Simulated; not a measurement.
# GdSb, PBE: a self-consistent calculation at fixed positions

Program: an electronic-structure code (development build), plane waves with its own PAW datasets. The cell matches entry 9008639 of the Crystallography Open Database, at 1.006 times its volume per atom.

## Input

Lengths are in Å, energies in eV and positions fractional. Keys for the starting density, mixing and convergence are left out.

```yaml
crystal:
  lattice:
    - [0.0, 3.114333, 3.114333]
    - [3.114333, 0.0, 3.114333]
    - [3.114333, 3.114333, 0.0]
  atoms:
    - { symbol: Gd, position: [0.0, 0.0, 0.0] }
    - { symbol: Sb, position: [0.5, 0.5, 0.5] }
kpoints:
  mp_grid: { grid: [5, 5, 5], shift: [0.0, 0.0, 0.0] }
magnetization:
  spin_polarized: false
scf:
  occupations: { method: fermi_dirac }
  lower_state_search: "off"
hamiltonian:
  pseudopotentials: { kind: paw }
  xc: pbe
basis:
  ecutwfc: 420
```

## Result

- Free energy: -15811.8392 eV per cell, -7905.9196 eV per atom (its zero depends on the PAW datasets)
- Energy extrapolated to zero smearing: -15811.4080 eV per cell
- Valence electrons: 33
- k-points at the start of the run: 10
- Spin: not polarised

Electrons near each atom are the smooth valence density's integral over a sphere (radii in Å: Gd 1.40, Sb 1.40). The spheres may overlap, only waves up to 11 Å⁻¹ are summed, and the values aren't ionic charges.

| Atom | Electrons |
|---|---|
| Gd 1 | 15.82 |
| Sb 2 | 13.27 |

Long-wave Fourier components of the smooth valence density, as its integral over the cell times exp(-iG·r), in electrons:

| h k l | d, Å | Re | Im |
|---|---|---|---|
| 0 0 1 | 3.596 | 1.79 | 0.00 |
| 0 1 0 | 3.596 | 1.79 | 0.00 |
| 1 0 0 | 3.596 | 1.79 | 0.00 |
| 1 1 1 | 3.596 | 1.79 | 0.00 |
| 0 1 1 | 3.114 | 20.0 | 0.00 |
| 1 0 1 | 3.114 | 20.0 | 0.00 |
| 1 1 0 | 3.114 | 20.0 | 0.00 |
| 0 1 -1 | 2.202 | 14.1 | 0.00 |
| 1 0 -1 | 2.202 | 14.1 | 0.00 |
| 1 1 2 | 2.202 | 14.1 | 0.00 |
| 1 2 1 | 2.202 | 14.1 | 0.00 |
| 1 -1 0 | 2.202 | 14.1 | 0.00 |
| 2 1 1 | 2.202 | 14.1 | 0.00 |
| 0 1 2 | 1.878 | 0.65 | 0.00 |

This state isn't known to be the ground state.
